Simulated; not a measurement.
# Ir2CCl2Ce, a composed functional: a self-consistent calculation at fixed positions

Program: an electronic-structure code (development build), plane waves with its own PAW datasets. The cell is a known structure type with other elements put in, at an estimated volume. It was generated, and needn't be a real material.

## Input

Lengths are in Å, energies in eV and positions fractional. Keys for the starting density, mixing and convergence are left out.

```yaml
crystal:
  lattice:
    - [0.0, 4.390139, 0.0]
    - [4.390139, 0.0, 0.0]
    - [2.19507, 2.19507, -5.906556]
  atoms:
    - { symbol: Ir, position: [0.75, 0.25, 0.5] }
    - { symbol: Ir, position: [0.25, 0.75, 0.5] }
    - { symbol: C, position: [0.0, 0.0, 0.0] }
    - { symbol: Cl, position: [0.145, 0.145, 0.71] }
    - { symbol: Cl, position: [0.855, 0.855, 0.29] }
    - { symbol: Ce, position: [0.5, 0.5, 0.0] }
kpoints:
  mp_grid: { grid: [5, 5, 3], shift: [0.0, 0.0, 0.0] }
magnetization:
  spin_polarized: false
scf:
  occupations: { method: fermi_dirac }
  lower_state_search: "off"
hamiltonian:
  pseudopotentials: { kind: paw }
  xc:
    exchange: { pbe: { weight: 1.0, kappa: 0.493, mu: 0.2357 } }
    correlation: { pbe: { weight: 1.0, beta: 0.0787 } }
basis:
  ecutwfc: 420
```

## Result

- Free energy: -32839.7583 eV per cell, -5473.2931 eV per atom (its zero depends on the PAW datasets)
- Energy extrapolated to zero smearing: -32839.5587 eV per cell
- Valence electrons: 64
- k-points at the start of the run: 24
- Spin: not polarised

Electrons near each atom are the smooth valence density's integral over a sphere (radii in Å: Ir 1.40, C 1.06, Cl 1.28, Ce 1.40). The spheres may overlap, only waves up to 11 Å⁻¹ are summed, and the values aren't ionic charges.

| Atom | Electrons |
|---|---|
| Ir 1 | 15.80 |
| Ir 2 | 15.80 |
| C 3 | 4.03 |
| Cl 4 | 6.63 |
| Cl 5 | 6.63 |
| Ce 6 | 9.15 |

Long-wave Fourier components of the smooth valence density, as its integral over the cell times exp(-iG·r), in electrons:

| h k l | d, Å | Re | Im |
|---|---|---|---|
| 0 0 1 | 5.907 | -19.7 | 0.00 |
| 0 1 0 | 4.115 | 1.88 | 0.00 |
| 0 1 1 | 4.115 | 1.88 | 0.00 |
| 1 0 0 | 4.115 | 1.88 | 0.00 |
| 1 0 1 | 4.115 | 1.88 | 0.00 |
| 1 1 1 | 3.104 | -6.38 | 0.00 |
| 1 -1 0 | 3.104 | -6.38 | 0.00 |
| 0 0 2 | 2.953 | 20.4 | 0.00 |
| 0 1 2 | 2.931 | -7.92 | 0.00 |
| 1 0 -1 | 2.931 | -7.92 | 0.00 |
| 0 1 -1 | 2.931 | -7.92 | 0.00 |
| 1 0 2 | 2.931 | -7.92 | 0.00 |
| 1 1 0 | 2.748 | 22.7 | 0.00 |
| 1 1 2 | 2.748 | 22.7 | 0.00 |

This state isn't known to be the ground state.
